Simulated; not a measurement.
# Cl2F8O4Si2, revPBE: a self-consistent calculation at fixed positions

Program: an electronic-structure code (development build), plane waves with its own PAW datasets. The cell is a known structure type with other elements put in, then strained and with its atoms displaced. It was generated, and needn't be a real material.

## Input

Lengths are in Å, energies in eV and positions fractional. Keys for the starting density, mixing and convergence are left out.

```yaml
crystal:
  lattice:
    - [2.692819, 4.434274, -0.061533]
    - [2.789716, -4.49616, 0.059456]
    - [1.324657, 0.117409, -9.66353]
  atoms:
    - { symbol: Cl, position: [0.945161, 0.078941, 0.740882] }
    - { symbol: Cl, position: [0.05882, 0.916122, 0.263811] }
    - { symbol: F, position: [0.311269, 0.207865, 0.948576] }
    - { symbol: F, position: [0.19913, 0.337315, 0.435023] }
    - { symbol: O, position: [0.740197, 0.117968, 0.677074] }
    - { symbol: O, position: [0.119377, 0.724473, 0.167606] }
    - { symbol: F, position: [0.590464, 0.692949, 0.951675] }
    - { symbol: F, position: [0.680491, 0.583225, 0.438584] }
    - { symbol: F, position: [0.550819, 0.401223, 0.127813] }
    - { symbol: F, position: [0.333032, 0.488052, 0.655848] }
    - { symbol: F, position: [0.816817, 0.424216, 0.942452] }
    - { symbol: F, position: [0.414516, 0.809219, 0.42637] }
    - { symbol: Si, position: [0.563358, 0.425802, 0.994137] }
    - { symbol: Si, position: [0.392111, 0.557027, 0.498159] }
    - { symbol: O, position: [0.051214, 0.894379, 0.694538] }
    - { symbol: O, position: [0.901952, 0.03044, 0.214497] }
kpoints:
  mp_grid: { grid: [4, 4, 2], shift: [0.0, 0.0, 0.5] }
magnetization:
  spin_polarized: false
scf:
  occupations: { method: fermi_dirac, width: 0.0569 }
  lower_state_search: "off"
hamiltonian:
  pseudopotentials: { kind: paw }
  xc: revpbe
basis:
  ecutwfc: 420
```

## Result

- Free energy: -12180.3065 eV per cell, -761.2692 eV per atom (its zero depends on the PAW datasets)
- Energy extrapolated to zero smearing: -12180.2351 eV per cell
- Valence electrons: 102
- k-points at the start of the run: 16
- Spin: not polarised

Electrons near each atom are the smooth valence density's integral over a sphere (radii in Å: Cl 1.28, F 0.96, O 0.95, Si 1.40). The spheres may overlap, only waves up to 11 Å⁻¹ are summed, and the values aren't ionic charges.

| Atom | Electrons |
|---|---|
| Cl 1 | 9.05 |
| Cl 2 | 8.67 |
| F 3 | 6.95 |
| F 4 | 6.99 |
| O 5 | 6.06 |
| O 6 | 5.75 |
| F 7 | 6.98 |
| F 8 | 6.91 |
| F 9 | 7.06 |
| F 10 | 6.87 |
| F 11 | 7.00 |
| F 12 | 6.94 |
| Si 13 | 14.81 |
| Si 14 | 12.03 |
| O 15 | 6.00 |
| O 16 | 6.15 |

Long-wave Fourier components of the smooth valence density, as its integral over the cell times exp(-iG·r), in electrons:

| h k l | d, Å | Re | Im |
|---|---|---|---|
| 0 0 1 | 9.660 | 0.41 | -0.96 |
| 0 0 2 | 4.830 | 4.68 | -0.36 |
| 0 1 0 | 4.693 | -6.89 | 0.27 |
| 1 0 0 | 4.587 | -1.81 | -1.18 |
| 1 -1 0 | 4.463 | 23.5 | 0.94 |
| 0 1 1 | 4.405 | 6.13 | -5.24 |
| 1 0 1 | 4.369 | -4.95 | 9.44 |
| 1 -1 1 | 4.094 | -8.39 | -17.8 |
| 0 1 -1 | 4.059 | -11.3 | -8.63 |
| 1 -1 -1 | 4.010 | 9.77 | -17.5 |
| 1 0 -1 | 3.950 | 1.92 | 9.32 |
| 1 0 2 | 3.565 | -25.3 | -6.40 |
| 0 1 2 | 3.555 | -26.8 | -6.00 |
| 1 -1 2 | 3.324 | 0.19 | -0.41 |

This state isn't known to be the ground state.
